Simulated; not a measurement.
# S8Ce4, PBE: a self-consistent calculation at fixed positions

Program: an electronic-structure code (development build), plane waves with its own PAW datasets. The cell is a known structure type with other elements put in, then strained and with its atoms displaced. It was generated, and needn't be a real material.

## Input

Lengths are in Å, energies in eV and positions fractional. Keys for the starting density, mixing and convergence are left out.

```yaml
crystal:
  lattice:
    - [7.811277, 0.024791, 0.309518]
    - [0.012395, 4.215691, 0.025565]
    - [0.311797, 0.051506, 7.797868]
  atoms:
    - { symbol: S, position: [0.121534, 0.194275, 0.503262] }
    - { symbol: S, position: [0.336071, 0.702811, 0.486037] }
    - { symbol: S, position: [0.870454, 0.836539, 0.478676] }
    - { symbol: S, position: [0.619213, 0.293393, 0.508087] }
    - { symbol: Ce, position: [0.129826, 0.699833, 0.740018] }
    - { symbol: Ce, position: [0.380112, 0.177614, 0.219978] }
    - { symbol: Ce, position: [0.8741, 0.279074, 0.212534] }
    - { symbol: Ce, position: [0.623812, 0.748957, 0.785868] }
    - { symbol: S, position: [0.135446, 0.711626, 0.112839] }
    - { symbol: S, position: [0.371517, 0.242137, 0.856373] }
    - { symbol: S, position: [0.882582, 0.294682, 0.85688] }
    - { symbol: S, position: [0.616421, 0.783281, 0.122778] }
kpoints:
  mp_grid: { grid: [3, 4, 3], shift: [0.5, 0.0, 0.5] }
magnetization:
  spin_polarized: false
scf:
  occupations: { method: fermi_dirac }
  lower_state_search: "off"
hamiltonian:
  pseudopotentials: { kind: paw }
  xc: pbe
basis:
  ecutwfc: 420
```

## Result

- Free energy: -33537.8742 eV per cell, -2794.8228 eV per atom (its zero depends on the PAW datasets)
- Energy extrapolated to zero smearing: -33537.5098 eV per cell
- Valence electrons: 96
- k-points at the start of the run: 19
- Spin: not polarised

Electrons near each atom are the smooth valence density's integral over a sphere (radii in Å: S 1.32, Ce 1.40). The spheres may overlap, only waves up to 11 Å⁻¹ are summed, and the values aren't ionic charges.

| Atom | Electrons |
|---|---|
| S 1 | 5.33 |
| S 2 | 5.39 |
| S 3 | 5.26 |
| S 4 | 5.22 |
| Ce 5 | 9.46 |
| Ce 6 | 9.35 |
| Ce 7 | 9.29 |
| Ce 8 | 9.30 |
| S 9 | 5.34 |
| S 10 | 5.37 |
| S 11 | 5.41 |
| S 12 | 5.49 |

Long-wave Fourier components of the smooth valence density, as its integral over the cell times exp(-iG·r), in electrons:

| h k l | d, Å | Re | Im |
|---|---|---|---|
| 1 0 0 | 7.793 | 0.12 | -1.49 |
| 0 0 1 | 7.779 | -0.84 | 0.58 |
| 1 0 1 | 5.738 | -1.64 | 2.68 |
| 1 0 -1 | 5.299 | -2.79 | 1.63 |
| 0 1 0 | 4.215 | -0.34 | 0.11 |
| 2 0 0 | 3.896 | -1.37 | -0.43 |
| 0 0 2 | 3.889 | -10.5 | -2.39 |
| 0 1 1 | 3.725 | -13.3 | -4.71 |
| 1 1 0 | 3.716 | -1.58 | -0.74 |
| 1 -1 0 | 3.699 | -4.12 | 0.27 |
| 0 1 -1 | 3.687 | 10.6 | 4.03 |
| 2 0 1 | 3.600 | 15.8 | 0.97 |
| 1 0 2 | 3.596 | -1.34 | -1.95 |
| 1 1 1 | 3.418 | -8.27 | -2.09 |

This state isn't known to be the ground state.
